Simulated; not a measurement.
# Br2O2Sc2, PBE: a self-consistent calculation at fixed positions

Program: an electronic-structure code (development build), plane waves with its own PAW datasets. The cell matches entry 2206575 of the Crystallography Open Database, at 1.028 times its volume per atom.

## Input

Lengths are in Å, energies in eV and positions fractional. Keys for the starting density, mixing and convergence are left out.

```yaml
crystal:
  lattice:
    - [3.583806, 0.0, 0.0]
    - [0.0, 3.991394, 0.0]
    - [0.0, 0.0, 8.781611]
  atoms:
    - { symbol: Br, position: [0.25, 0.25, 0.16758] }
    - { symbol: Br, position: [0.75, 0.75, 0.83242] }
    - { symbol: O, position: [0.75, 0.75, 0.4679] }
    - { symbol: O, position: [0.25, 0.25, 0.5321] }
    - { symbol: Sc, position: [0.75, 0.25, 0.39341] }
    - { symbol: Sc, position: [0.25, 0.75, 0.60659] }
kpoints:
  mp_grid: { grid: [5, 5, 2], shift: [0.0, 0.5, 0.5] }
magnetization:
  spin_polarized: false
scf:
  occupations: { method: fermi_dirac }
  lower_state_search: "off"
hamiltonian:
  pseudopotentials: { kind: paw }
  xc: pbe
basis:
  ecutwfc: 420
```

## Result

- Free energy: -10984.5979 eV per cell, -1830.7663 eV per atom (its zero depends on the PAW datasets)
- Energy extrapolated to zero smearing: -10984.5979 eV per cell
- Valence electrons: 48
- k-points at the start of the run: 9
- Spin: not polarised

Electrons near each atom are the smooth valence density's integral over a sphere (radii in Å: Br 1.40, O 0.95, Sc 1.40). The spheres may overlap, only waves up to 11 Å⁻¹ are summed, and the values aren't ionic charges.

| Atom | Electrons |
|---|---|
| Br 1 | 6.12 |
| Br 2 | 6.12 |
| O 3 | 5.73 |
| O 4 | 5.73 |
| Sc 5 | 9.80 |
| Sc 6 | 9.80 |

Long-wave Fourier components of the smooth valence density, as the integral over the cell of the density times exp(-iG·r), in electrons:

| h k l | d, Å | Re | Im |
|---|---|---|---|
| 0 0 1 | 8.782 | -20.8 | 0.00 |
| 0 0 2 | 4.391 | 8.69 | 0.00 |
| 0 1 1 | 3.634 | -13.7 | 0.00 |
| 0 1 -1 | 3.634 | 13.7 | 0.00 |
| 1 0 1 | 3.318 | 4.31 | 0.00 |
| 1 0 -1 | 3.318 | -4.31 | 0.00 |
| 0 1 2 | 2.954 | 3.88 | 0.00 |
| 0 1 -2 | 2.954 | -3.88 | 0.00 |
| 0 0 3 | 2.927 | -7.69 | 0.00 |
| 1 0 2 | 2.776 | -19.0 | 0.00 |
| 1 0 -2 | 2.776 | 19.0 | 0.00 |
| 1 1 0 | 2.667 | -1.49 | 0.00 |
| 1 -1 0 | 2.667 | 1.49 | 0.00 |
| 1 1 1 | 2.552 | -2.53 | 0.00 |

This state isn't known to be the ground state.
